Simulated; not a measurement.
# LuBr2O2, PBE: a self-consistent calculation at fixed positions

Program: an electronic-structure code (development build), plane waves with its own PAW datasets. The cell is a crystal's, with a point defect. It was generated, and needn't be a real material.

## Input

Lengths are in Å, energies in eV and positions fractional. Keys for the starting density, mixing and convergence are left out.

```yaml
crystal:
  lattice:
    - [3.75269, -0.000766, 0.003356]
    - [-0.000766, 3.745588, 0.000904]
    - [0.007447, 0.002006, 8.289428]
  atoms:
    - { symbol: Lu, position: [0.736137, 0.79177, 0.343195] }
    - { symbol: Br, position: [0.238333, 0.282755, 0.196138] }
    - { symbol: Br, position: [0.73307, 0.691333, 0.834478] }
    - { symbol: O, position: [0.744124, 0.273462, 0.519749] }
    - { symbol: O, position: [0.230032, 0.700763, 0.524849] }
kpoints:
  mp_grid: { grid: [5, 5, 2], shift: [0.0, 0.0, 0.0] }
magnetization:
  spin_polarized: false
scf:
  occupations: { method: fermi_dirac }
  lower_state_search: "off"
hamiltonian:
  pseudopotentials: { kind: paw }
  xc: pbe
basis:
  ecutwfc: 420
```

## Result

- Free energy: -21431.9250 eV per cell, -4286.3850 eV per atom (its zero depends on the PAW datasets)
- Energy extrapolated to zero smearing: -21431.8119 eV per cell
- Valence electrons: 51
- k-points at the start of the run: 26
- Spin: not polarised

Electrons near each atom are the smooth valence density's integral over a sphere (radii in Å: Lu 1.40, Br 1.40, O 0.95). The spheres may overlap, only waves up to 11 Å⁻¹ are summed, and the values aren't ionic charges.

| Atom | Electrons |
|---|---|
| Lu 1 | 22.79 |
| Br 2 | 6.15 |
| Br 3 | 5.70 |
| O 4 | 5.32 |
| O 5 | 5.29 |

Long-wave Fourier components of the smooth valence density, as its integral over the cell times exp(-iG·r), in electrons:

| h k l | d, Å | Re | Im |
|---|---|---|---|
| 0 0 1 | 8.289 | -19.2 | -18.2 |
| 0 0 2 | 4.145 | -3.35 | 16.6 |
| 1 0 0 | 3.753 | -1.34 | 18.9 |
| 0 1 0 | 3.746 | 0.54 | 17.9 |
| 1 0 1 | 3.421 | 9.49 | -8.75 |
| 1 0 -1 | 3.416 | -8.75 | -10.4 |
| 0 1 1 | 3.414 | 7.21 | -13.7 |
| 0 1 -1 | 3.413 | -10.0 | -4.46 |
| 1 0 2 | 2.784 | -18.1 | -7.19 |
| 0 1 2 | 2.780 | -20.5 | -1.51 |
| 1 0 -2 | 2.779 | 19.8 | -3.65 |
| 0 1 -2 | 2.778 | 15.2 | -9.53 |
| 0 0 3 | 2.763 | 4.48 | 1.69 |
| 1 -1 0 | 2.652 | 11.2 | 5.48 |

This state isn't known to be the ground state.
